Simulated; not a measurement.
# Cs3CeF6, a composed functional: a self-consistent calculation at fixed positions

Program: an electronic-structure code (development build), plane waves with its own PAW datasets. The cell is disordered. It was generated, and needn't be a real material.

## Input

Lengths are in Å, energies in eV and positions fractional. Keys for the starting density, mixing and convergence are left out.

```yaml
crystal:
  lattice:
    - [5.18718, 0.901, -0.808917]
    - [0.70544, 7.772723, 1.50993]
    - [-0.255275, -0.030392, 6.606725]
  atoms:
    - { symbol: Cs, position: [0.23012, 0.81693, 0.322478] }
    - { symbol: Cs, position: [0.988218, 0.248855, 0.826451] }
    - { symbol: Cs, position: [0.595403, 0.206894, 0.285793] }
    - { symbol: Ce, position: [0.507193, 0.64121, 0.903234] }
    - { symbol: F, position: [0.85133, 0.613332, 0.258728] }
    - { symbol: F, position: [0.043338, 0.596345, 0.058427] }
    - { symbol: F, position: [0.099899, 0.285638, 0.411891] }
    - { symbol: F, position: [0.117402, 0.482274, 0.492173] }
    - { symbol: F, position: [0.69819, 0.509244, 0.436564] }
    - { symbol: F, position: [0.9239, 0.934047, 0.652439] }
kpoints:
  mp_grid: { grid: [4, 3, 3], shift: [0.5, 0.0, 0.5] }
magnetization:
  spin_polarized: false
scf:
  occupations: { method: fermi_dirac }
  lower_state_search: "off"
hamiltonian:
  pseudopotentials: { kind: paw }
  xc:
    exchange: { pbe: { weight: 1.0, kappa: 0.602, mu: 0.2076 } }
    correlation: { pbe: { weight: 1.0, beta: 0.0752 } }
basis:
  ecutwfc: 420
```

## Result

- Free energy: -28334.9827 eV per cell, -2833.4983 eV per atom (its zero depends on the PAW datasets)
- Energy extrapolated to zero smearing: -28334.6597 eV per cell
- Valence electrons: 81
- k-points at the start of the run: 18
- Spin: not polarised

Electrons near each atom are the smooth valence density's integral over a sphere (radii in Å: Cs 1.40, Ce 1.40, F 0.96). The spheres may overlap, only waves up to 11 Å⁻¹ are summed, and the values aren't ionic charges.

| Atom | Electrons |
|---|---|
| Cs 1 | 6.68 |
| Cs 2 | 6.68 |
| Cs 3 | 6.68 |
| Ce 4 | 9.19 |
| F 5 | 6.63 |
| F 6 | 6.63 |
| F 7 | 6.62 |
| F 8 | 6.61 |
| F 9 | 6.63 |
| F 10 | 6.61 |

Long-wave Fourier components of the smooth valence density, as its integral over the cell times exp(-iG·r), in electrons:

| h k l | d, Å | Re | Im |
|---|---|---|---|
| 0 1 0 | 7.534 | -20.9 | 3.98 |
| 0 0 1 | 6.310 | -10.7 | -11.5 |
| 0 1 1 | 5.515 | 0.86 | 17.7 |
| 1 0 0 | 5.040 | 17.9 | 2.65 |
| 1 1 0 | 4.826 | -2.41 | -6.11 |
| 1 0 -1 | 4.502 | -7.71 | -0.38 |
| 0 1 -1 | 4.361 | -0.47 | -0.48 |
| 1 1 -1 | 3.991 | 0.70 | -9.69 |
| 0 2 0 | 3.767 | 1.42 | -9.09 |
| 1 -1 0 | 3.752 | -1.31 | 0.89 |
| 1 -1 -1 | 3.749 | 13.5 | -11.7 |
| 1 1 1 | 3.693 | 4.18 | 10.3 |
| 0 2 1 | 3.630 | -14.4 | -12.3 |
| 1 0 1 | 3.544 | -6.71 | 0.02 |

This state isn't known to be the ground state.
